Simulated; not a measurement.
# Mg2Mo2N4, PBE: a self-consistent calculation at fixed positions

Program: an electronic-structure code (development build), plane waves with its own PAW datasets. The cell is strained, with displaced atoms. It was generated, and needn't be a real material.

## Input

Lengths are in Å, energies in eV and positions fractional. Keys for the starting density, mixing and convergence are left out.

```yaml
crystal:
  lattice:
    - [2.954766, 0.025369, 0.009203]
    - [-1.455408, 2.418894, -0.01588]
    - [0.033358, -0.047203, 10.210334]
  atoms:
    - { symbol: Mg, position: [0.990518, 0.980931, 0.001108] }
    - { symbol: Mg, position: [0.001591, 0.984681, 0.498974] }
    - { symbol: Mo, position: [0.337812, 0.660637, 0.75135] }
    - { symbol: Mo, position: [0.665944, 0.338651, 0.254344] }
    - { symbol: "N", position: [0.338241, 0.673427, 0.134606] }
    - { symbol: "N", position: [0.660434, 0.33905, 0.638838] }
    - { symbol: "N", position: [0.346549, 0.657868, 0.360579] }
    - { symbol: "N", position: [0.685756, 0.341606, 0.864689] }
kpoints:
  mp_grid: { grid: [7, 7, 2], shift: [0.5, 0.5, 0.0] }
magnetization:
  spin_polarized: false
scf:
  occupations: { method: fermi_dirac }
  lower_state_search: "off"
hamiltonian:
  pseudopotentials: { kind: paw }
  xc: pbe
basis:
  ecutwfc: 420
```

## Result

- Free energy: -15301.0347 eV per cell, -1912.6293 eV per atom (its zero depends on the PAW datasets)
- Energy extrapolated to zero smearing: -15301.0273 eV per cell
- Valence electrons: 68
- k-points at the start of the run: 50
- Spin: not polarised

Electrons near each atom are the smooth valence density's integral over a sphere (radii in Å: Mg 1.40, Mo 1.40, N 1.02). The spheres may overlap, only waves up to 11 Å⁻¹ are summed, and the values aren't ionic charges.

| Atom | Electrons |
|---|---|
| Mg 1 | 9.77 |
| Mg 2 | 9.68 |
| Mo 3 | 13.78 |
| Mo 4 | 13.81 |
| N 5 | 5.14 |
| N 6 | 5.19 |
| N 7 | 5.27 |
| N 8 | 5.20 |

Long-wave Fourier components of the smooth valence density, as the integral over the cell of the density times exp(-iG·r), in electrons:

| h k l | d, Å | Re | Im |
|---|---|---|---|
| 0 0 1 | 10.210 | -0.05 | -0.12 |
| 0 0 2 | 5.105 | -7.63 | 0.76 |
| 0 0 3 | 3.403 | 0.81 | -0.33 |
| 0 0 4 | 2.553 | 14.5 | -1.02 |
| 1 0 0 | 2.545 | 0.57 | 0.70 |
| 1 -1 0 | 2.505 | 1.86 | -0.85 |
| 1 0 1 | 2.470 | 3.36 | 0.51 |
| 1 0 -1 | 2.469 | -2.66 | 0.19 |
| 1 -1 1 | 2.439 | -3.60 | 0.34 |
| 0 1 0 | 2.431 | 0.57 | 1.50 |
| 1 -1 -1 | 2.427 | 2.68 | 0.67 |
| 0 1 -1 | 2.370 | 2.85 | 0.68 |
| 0 1 1 | 2.360 | -2.59 | 0.20 |
| 1 0 2 | 2.278 | 18.2 | 0.26 |

This state isn't known to be the ground state.
